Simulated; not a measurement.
# Cs2I2Al2Cl2, HSE06: a self-consistent calculation at fixed positions

Program: an electronic-structure code (development build), plane waves with its own PAW datasets. The cell is a known structure type with other elements put in, at an estimated volume. It was generated, and needn't be a real material.

## Input

Lengths are in Å, energies in eV and positions fractional. Keys for the starting density, mixing and convergence are left out.

```yaml
crystal:
  lattice:
    - [4.738022, 0.0, 0.0]
    - [2.369011, -7.67972, 0.0]
    - [0.0, 0.0, -7.491095]
  atoms:
    - { symbol: Cs, position: [0.39647, 0.20706, 0.25] }
    - { symbol: Cs, position: [0.60353, 0.79294, 0.75] }
    - { symbol: I, position: [0.29755, 0.4049, 0.75] }
    - { symbol: I, position: [0.70245, 0.5951, 0.25] }
    - { symbol: Al, position: [0.88317, 0.23366, 0.75] }
    - { symbol: Al, position: [0.11683, 0.76634, 0.25] }
    - { symbol: Cl, position: [0.0, 0.0, 0.5] }
    - { symbol: Cl, position: [0.0, 0.0, 0.0] }
kpoints:
  mp_grid: { grid: [2, 1, 1], shift: [0, 0, 0] }
magnetization:
  spin_polarized: false
scf:
  occupations: { method: gaussian, width: 0.0974 }
hamiltonian:
  pseudopotentials: { kind: paw }
  xc: hse06
basis:
  ecutwfc: 420
```

## Result

The hybrid ran on the mesh above. Its free energy and density were then corrected to a 4×3×3 mesh, by adding the change that a PBE run showed between the two meshes.

- Free energy: -29628.1766 eV per cell, -3703.5221 eV per atom (its zero depends on the PAW datasets)
- Valence electrons: 72
- k-points at the start of the run: 2
- Spin: not polarised

Electrons near each atom are the smooth valence density's integral over a sphere (radii in Å: Cs 1.40, I 1.40, Al 1.40, Cl 1.28). The spheres may overlap, only waves up to 11 Å⁻¹ are summed, and the values aren't ionic charges.

| Atom | Electrons |
|---|---|
| Cs 1 | 6.71 |
| Cs 2 | 6.71 |
| I 3 | 15.18 |
| I 4 | 15.18 |
| Al 5 | 1.95 |
| Al 6 | 1.95 |
| Cl 7 | 6.25 |
| Cl 8 | 6.25 |

Long-wave Fourier components of the smooth valence density, as its integral over the cell times exp(-iG·r), in electrons:

| h k l | d, Å | Re | Im |
|---|---|---|---|
| 0 1 0 | 7.680 | -8.69 | 0.00 |
| 0 1 1 | 5.362 | 7.74 | 0.00 |
| 0 1 -1 | 5.362 | -7.74 | 0.00 |
| 1 0 0 | 4.527 | -3.61 | 0.00 |
| 1 1 0 | 4.527 | -3.61 | 0.00 |
| 1 0 1 | 3.875 | 16.4 | 0.00 |
| 1 0 -1 | 3.875 | -16.4 | 0.00 |
| 1 1 1 | 3.875 | -16.4 | 0.00 |
| 1 1 -1 | 3.875 | 16.4 | 0.00 |
| 0 2 0 | 3.840 | 8.56 | 0.00 |
| 0 0 2 | 3.745 | -25.3 | 0.00 |
| 1 2 0 | 3.477 | 28.2 | 0.00 |
| 1 -1 0 | 3.477 | 28.2 | 0.00 |
| 0 2 1 | 3.417 | -24.6 | 0.00 |

This state isn't known to be the ground state.
